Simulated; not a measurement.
# VF3Na, PBE: a self-consistent calculation at fixed positions

Program: an electronic-structure code (development build), plane waves with its own PAW datasets. The cell is a known structure type with other elements put in, at an estimated volume. It was generated, and needn't be a real material.

## Input

Lengths are in Å, energies in eV and positions fractional. Keys for the starting density, mixing and convergence are left out.

```yaml
crystal:
  lattice:
    - [4.29160505, 0.0, 0.0]
    - [0.0, 4.29160505, 0.0]
    - [0.0, 0.0, 4.29160505]
  atoms:
    - { symbol: V, position: [0.0, 0.0, 0.0], spin: 3.0 }
    - { symbol: F, position: [0.5, 0.0, 0.0] }
    - { symbol: F, position: [0.0, 0.5, 0.0] }
    - { symbol: F, position: [0.0, 0.0, 0.5] }
    - { symbol: Na, position: [0.5, 0.5, 0.5] }
kpoints:
  mp_grid: { grid: [4, 4, 4], shift: [0.0, 0.0, 0.0] }
magnetization:
  spin_polarized: true
scf:
  occupations: { method: fermi_dirac }
hamiltonian:
  pseudopotentials: { kind: paw }
  xc: pbe
basis:
  ecutwfc: 420
```

## Result

- Free energy: -6827.8685 eV per cell, -1365.5737 eV per atom (its zero depends on the PAW datasets)
- Energy extrapolated to zero smearing: -6827.8595 eV per cell
- Valence electrons: 43
- k-points at the start of the run: 10
- Spin: collinear
- Total spin moment of the cell: about 3.0 μB

Electrons near each atom are the smooth valence density's integral over a sphere (radii in Å: V 1.40, F 0.96, Na 1.40). The spheres may overlap, only waves up to 11 Å⁻¹ are summed, and the values aren't ionic charges. The spin moments are the program's own, from other spheres that don't overlap.

| Atom | Electrons | Spin moment, μB |
|---|---|---|
| V 1 | 11.99 | 2.27 |
| F 2 | 6.69 | 0.03 |
| F 3 | 6.69 | 0.03 |
| F 4 | 6.69 | 0.03 |
| Na 5 | 8.06 | 0.00 |

Long-wave Fourier components of the smooth valence density, as its integral over the cell times exp(-iG·r), in electrons:

| h k l | d, Å | Re | Im |
|---|---|---|---|
| 0 0 1 | 4.292 | 8.99 | 0.00 |
| 0 1 0 | 4.292 | 8.99 | 0.00 |
| 1 0 0 | 4.292 | 8.99 | 0.00 |
| 0 1 1 | 3.035 | 9.51 | 0.00 |
| 0 1 -1 | 3.035 | 9.51 | 0.00 |
| 1 0 1 | 3.035 | 9.51 | 0.00 |
| 1 0 -1 | 3.035 | 9.51 | 0.00 |
| 1 1 0 | 3.035 | 9.51 | 0.00 |
| 1 -1 0 | 3.035 | 9.51 | 0.00 |
| 1 1 1 | 2.478 | -13.4 | 0.00 |
| 1 1 -1 | 2.478 | -13.4 | 0.00 |
| 1 -1 1 | 2.478 | -13.4 | 0.00 |
| 1 -1 -1 | 2.478 | -13.4 | 0.00 |
| 0 0 2 | 2.146 | 24.8 | 0.00 |

This state isn't known to be the ground state.
